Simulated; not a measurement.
# Co2Si2Rb, PBE: a self-consistent calculation at fixed positions

Program: an electronic-structure code (development build), plane waves with its own PAW datasets. The cell is a known structure type with other elements put in, then strained and with its atoms displaced. It was generated, and needn't be a real material.

## Input

Lengths are in Å, energies in eV and positions fractional. Keys for the starting density, mixing and convergence are left out.

```yaml
crystal:
  lattice:
    - [-0.014808, 4.202392, 0.038862]
    - [4.187884, -0.014808, 0.021234]
    - [2.058885, 2.043181, -5.492052]
  atoms:
    - { symbol: Co, position: [0.778503, 0.23763, 0.553746] }
    - { symbol: Co, position: [0.227824, 0.677017, 0.537323] }
    - { symbol: Si, position: [0.320538, 0.364428, 0.271856] }
    - { symbol: Si, position: [0.71346, 0.587726, 0.746157] }
    - { symbol: Rb, position: [0.936771, 0.900557, 0.029321] }
kpoints:
  mp_grid: { grid: [5, 5, 3], shift: [0.5, 0.5, 0.0] }
magnetization:
  spin_polarized: false
scf:
  occupations: { method: fermi_dirac }
  lower_state_search: "off"
hamiltonian:
  pseudopotentials: { kind: paw }
  xc: pbe
basis:
  ecutwfc: 420
```

## Result

- Free energy: -14788.9912 eV per cell, -2957.7982 eV per atom (its zero depends on the PAW datasets)
- Energy extrapolated to zero smearing: -14788.9304 eV per cell
- Valence electrons: 51
- k-points at the start of the run: 38
- Spin: not polarised

Electrons near each atom are the smooth valence density's integral over a sphere (radii in Å: Co 1.39, Si 1.40, Rb 1.40). The spheres may overlap, only waves up to 11 Å⁻¹ are summed, and the values aren't ionic charges.

| Atom | Electrons |
|---|---|
| Co 1 | 16.69 |
| Co 2 | 16.68 |
| Si 3 | 3.18 |
| Si 4 | 3.71 |
| Rb 5 | 7.59 |

Long-wave Fourier components of the smooth valence density, as its integral over the cell times exp(-iG·r), in electrons:

| h k l | d, Å | Re | Im |
|---|---|---|---|
| 0 0 1 | 5.521 | -23.3 | 7.49 |
| 1 0 0 | 3.951 | 8.47 | 2.22 |
| 0 1 0 | 3.929 | -3.57 | 1.39 |
| 1 0 1 | 3.903 | -3.69 | 3.51 |
| 0 1 1 | 3.902 | 9.66 | 2.00 |
| 1 -1 0 | 2.977 | -18.3 | 5.69 |
| 1 1 1 | 2.955 | -18.3 | 3.84 |
| 1 0 -1 | 2.794 | 2.14 | 1.25 |
| 0 1 -1 | 2.779 | 6.60 | 4.76 |
| 0 0 2 | 2.761 | 21.9 | -14.1 |
| 0 1 2 | 2.751 | -1.75 | 3.06 |
| 1 0 2 | 2.744 | 9.62 | -3.60 |
| 1 1 0 | 2.628 | 22.6 | 8.29 |
| 1 -1 -1 | 2.627 | 25.9 | 0.01 |

This state isn't known to be the ground state.
